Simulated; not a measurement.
# Er2S4Tl2, PBE: a self-consistent calculation at fixed positions

Program: an electronic-structure code (development build), plane waves with its own PAW datasets. The cell is strained, with displaced atoms. It was generated, and needn't be a real material.

## Input

Lengths are in Å, energies in eV and positions fractional. Keys for the starting density, mixing and convergence are left out.

```yaml
crystal:
  lattice:
    - [5.95956, 3.378077, 0.048531]
    - [-2.01611, 3.429328, 0.014791]
    - [-1.969407, 1.202373, 7.58325]
  atoms:
    - { symbol: Er, position: [0.987723, 0.949659, 0.010161], spin: 3.0 }
    - { symbol: Er, position: [0.502924, 0.508864, 0.98563], spin: -3.0 }
    - { symbol: S, position: [0.10799, 0.610449, 0.787768], spin: 0.0 }
    - { symbol: S, position: [0.646736, 0.132352, 0.808047], spin: 0.0 }
    - { symbol: S, position: [0.379268, 0.858455, 0.18711], spin: 0.0 }
    - { symbol: S, position: [0.868125, 0.391183, 0.21715], spin: 0.0 }
    - { symbol: Tl, position: [0.235604, 0.258185, 0.481989], spin: 0.0 }
    - { symbol: Tl, position: [0.752219, 0.748775, 0.501996], spin: 0.0 }
kpoints:
  mp_grid: { grid: [3, 5, 3], shift: [0.0, 0.0, 0.0] }
magnetization:
  spin_polarized: true
scf:
  occupations: { method: fermi_dirac }
hamiltonian:
  pseudopotentials: { kind: paw }
  xc: pbe
basis:
  ecutwfc: 420
```

## Result

- Free energy: -50681.6973 eV per cell, -6335.2122 eV per atom (its zero depends on the PAW datasets)
- Energy extrapolated to zero smearing: -50681.6360 eV per cell
- Valence electrons: 94
- k-points at the start of the run: 23
- Spin: collinear
- Total spin moment of the cell: about 0.0 μB

Electrons near each atom are the smooth valence density's integral over a sphere (radii in Å: Er 1.40, S 1.32, Tl 1.40). The spheres may overlap, only waves up to 11 Å⁻¹ are summed, and the values aren't ionic charges. The spin moments are the program's own, from other spheres that don't overlap.

| Atom | Electrons | Spin moment, μB |
|---|---|---|
| Er 1 | 19.89 | 2.74 |
| Er 2 | 19.89 | -2.73 |
| S 3 | 5.29 | 0.01 |
| S 4 | 5.41 | -0.01 |
| S 5 | 5.34 | -0.02 |
| S 6 | 5.36 | 0.01 |
| Tl 7 | 11.15 | 0.00 |
| Tl 8 | 11.16 | 0.00 |

Long-wave Fourier components of the smooth valence density, as its integral over the cell times exp(-iG·r), in electrons:

| h k l | d, Å | Re | Im |
|---|---|---|---|
| 0 0 1 | 7.583 | 23.6 | -0.58 |
| 1 0 0 | 6.787 | 1.75 | 3.06 |
| 1 0 -1 | 5.435 | -0.45 | 3.76 |
| 1 0 1 | 4.748 | -3.15 | -0.21 |
| 0 1 1 | 3.854 | 0.12 | 4.03 |
| 0 1 0 | 3.840 | -2.16 | 6.26 |
| 0 0 2 | 3.792 | 37.2 | 2.59 |
| 1 0 -2 | 3.519 | -0.90 | 5.02 |
| 1 -1 -1 | 3.424 | 11.5 | -3.47 |
| 2 0 0 | 3.393 | 15.0 | 0.81 |
| 1 1 0 | 3.372 | 14.1 | 4.45 |
| 1 -1 0 | 3.314 | 32.9 | -1.96 |
| 1 1 1 | 3.284 | 33.2 | 6.09 |
| 2 0 -1 | 3.266 | 33.3 | 1.85 |

This state isn't known to be the ground state. An open f shell has many self-consistent states, and a run often ends in a higher one.
